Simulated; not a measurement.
# Ag2Y2, PBE with spin-orbit coupling: a self-consistent calculation at fixed positions

Program: an electronic-structure code (development build), plane waves with its own PAW datasets. The cell is a known structure type with other elements put in, at an estimated volume, with no exact symmetry. It was generated, and needn't be a real material.

## Input

Lengths are in Å, energies in eV and positions fractional. Keys for the starting density, mixing and convergence are left out.

```yaml
crystal:
  lattice:
    - [3.62337019, 0.02737274, -3.58412259]
    - [0.01385921, 3.57086, -0.01351353]
    - [3.53766422, 0.00034567, 3.49841562]
  atoms:
    - { symbol: Ag, position: [0.988223, 0.031285, 0.027217] }
    - { symbol: Ag, position: [0.530359, 0.944415, 0.486516] }
    - { symbol: "Y", position: [0.055314, 0.450583, 0.502299] }
    - { symbol: "Y", position: [0.488554, 0.536627, 0.030943] }
kpoints:
  mp_grid: { grid: [4, 5, 4], shift: [0.0, 0.5, 0.5] }
magnetization:
  noncollinear: true
  spin_orbit: true
scf:
  occupations: { method: fermi_dirac }
hamiltonian:
  pseudopotentials: { kind: paw_fr }
  xc: pbe
basis:
  ecutwfc: 420
```

## Result

- Free energy: -22885.4967 eV per cell, -5721.3742 eV per atom (its zero depends on the PAW datasets)
- Energy extrapolated to zero smearing: -22885.4458 eV per cell
- Valence electrons: 60
- k-points at the start of the run: 40
- Spin: spinor wavefunctions, with every site's spin moment under 0.01 μB

Electrons near each atom are the smooth valence density's integral over a sphere (radii in Å: Ag 1.40, Y 1.40). The spheres may overlap, only waves up to 11 Å⁻¹ are summed, and the values aren't ionic charges.

| Atom | Electrons |
|---|---|
| Ag 1 | 18.18 |
| Ag 2 | 18.20 |
| Y 3 | 8.90 |
| Y 4 | 8.92 |

Long-wave Fourier components of the smooth valence density, as the integral over the cell of the density times exp(-iG·r), in electrons:

| h k l | d, Å | Re | Im |
|---|---|---|---|
| 1 0 0 | 5.096 | -0.22 | 0.94 |
| 0 0 1 | 4.975 | -0.33 | -5.59 |
| 1 0 1 | 3.580 | 16.1 | 0.14 |
| 0 1 0 | 3.571 | 15.1 | 1.60 |
| 1 0 -1 | 3.540 | 15.3 | -0.02 |
| 1 1 0 | 2.939 | 0.01 | -4.19 |
| 1 -1 0 | 2.910 | 2.13 | 14.2 |
| 0 1 1 | 2.901 | 0.55 | -6.10 |
| 0 1 -1 | 2.901 | 0.17 | -1.75 |
| 2 0 0 | 2.548 | 28.5 | -4.57 |
| 1 1 1 | 2.538 | 29.2 | -2.19 |
| 1 1 -1 | 2.523 | 30.0 | 1.38 |
| 1 -1 1 | 2.518 | 28.0 | -5.84 |
| 1 -1 -1 | 2.505 | 25.4 | -2.21 |

This state isn't known to be the ground state.
